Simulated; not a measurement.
# Cd2V6, revPBE: a self-consistent calculation at fixed positions

Program: an electronic-structure code (development build), plane waves with its own PAW datasets. The cell is a slab in vacuum. It was generated, and needn't be a real material.

## Input

Lengths are in Å, energies in eV and positions fractional. Keys for the starting density, mixing and convergence are left out.

```yaml
crystal:
  lattice:
    - [4.7839, 0.0, 0.0]
    - [0.080871, 4.9193, 0.0]
    - [0.0, 0.0, 24.88345909]
  atoms:
    - { symbol: Cd, position: [0.010866, 0.023191, 0.34159238] }
    - { symbol: Cd, position: [0.955102, 0.992314, 0.56003843] }
    - { symbol: V, position: [0.931808, 0.47734, 0.45361767] }
    - { symbol: V, position: [0.952086, 0.473951, 0.65840762] }
    - { symbol: V, position: [0.52934, 0.544338, 0.35375736] }
    - { symbol: V, position: [0.511231, 0.425706, 0.5474708] }
    - { symbol: V, position: [0.535275, 0.953784, 0.45400149] }
    - { symbol: V, position: [0.453642, 0.923, 0.6451788] }
kpoints:
  mp_grid: { grid: [4, 4, 1], shift: [0.0, 0.0, 0.0] }
magnetization:
  spin_polarized: false
scf:
  occupations: { method: fermi_dirac }
  lower_state_search: "off"
hamiltonian:
  pseudopotentials: { kind: paw }
  xc: revpbe
efield:
  axis: 3
  dipole_correction: true
  amplitude: -0.242
basis:
  ecutwfc: 420
```

## Result

- Free energy: -33994.5825 eV per cell, -4249.3228 eV per atom (its zero depends on the PAW datasets)
- Energy extrapolated to zero smearing: -33994.0790 eV per cell
- Valence electrons: 118
- k-points at the start of the run: 10
- Spin: not polarised

Electrons near each atom are the smooth valence density's integral over a sphere (radii in Å: Cd 1.40, V 1.40). The spheres may overlap, only waves up to 11 Å⁻¹ are summed, and the values aren't ionic charges.

| Atom | Electrons |
|---|---|
| Cd 1 | 18.54 |
| Cd 2 | 18.58 |
| V 3 | 11.48 |
| V 4 | 11.43 |
| V 5 | 11.45 |
| V 6 | 11.46 |
| V 7 | 11.46 |
| V 8 | 11.45 |

Long-wave Fourier components of the smooth valence density, as its integral over the cell times exp(-iG·r), in electrons:

| h k l | d, Å | Re | Im |
|---|---|---|---|
| 0 0 1 | 24.884 | -89.1 | -2.11 |
| 0 0 2 | 12.442 | 26.2 | -0.38 |
| 0 0 3 | 8.294 | 21.6 | 7.12 |
| 0 0 4 | 6.221 | -25.3 | -12.7 |
| 0 0 5 | 4.977 | -2.15 | 11.6 |
| 0 1 0 | 4.919 | 12.5 | 1.36 |
| 0 1 1 | 4.826 | -9.90 | -3.99 |
| 0 1 -1 | 4.826 | -8.50 | 3.51 |
| 1 0 0 | 4.783 | 11.2 | 13.2 |
| 1 0 1 | 4.697 | -5.95 | -14.4 |
| 1 0 -1 | 4.697 | -6.68 | -9.60 |
| 0 1 2 | 4.575 | 1.50 | -2.87 |
| 0 1 -2 | 4.575 | 2.12 | -1.81 |
| 1 0 2 | 4.465 | -4.22 | 9.44 |

This state isn't known to be the ground state.
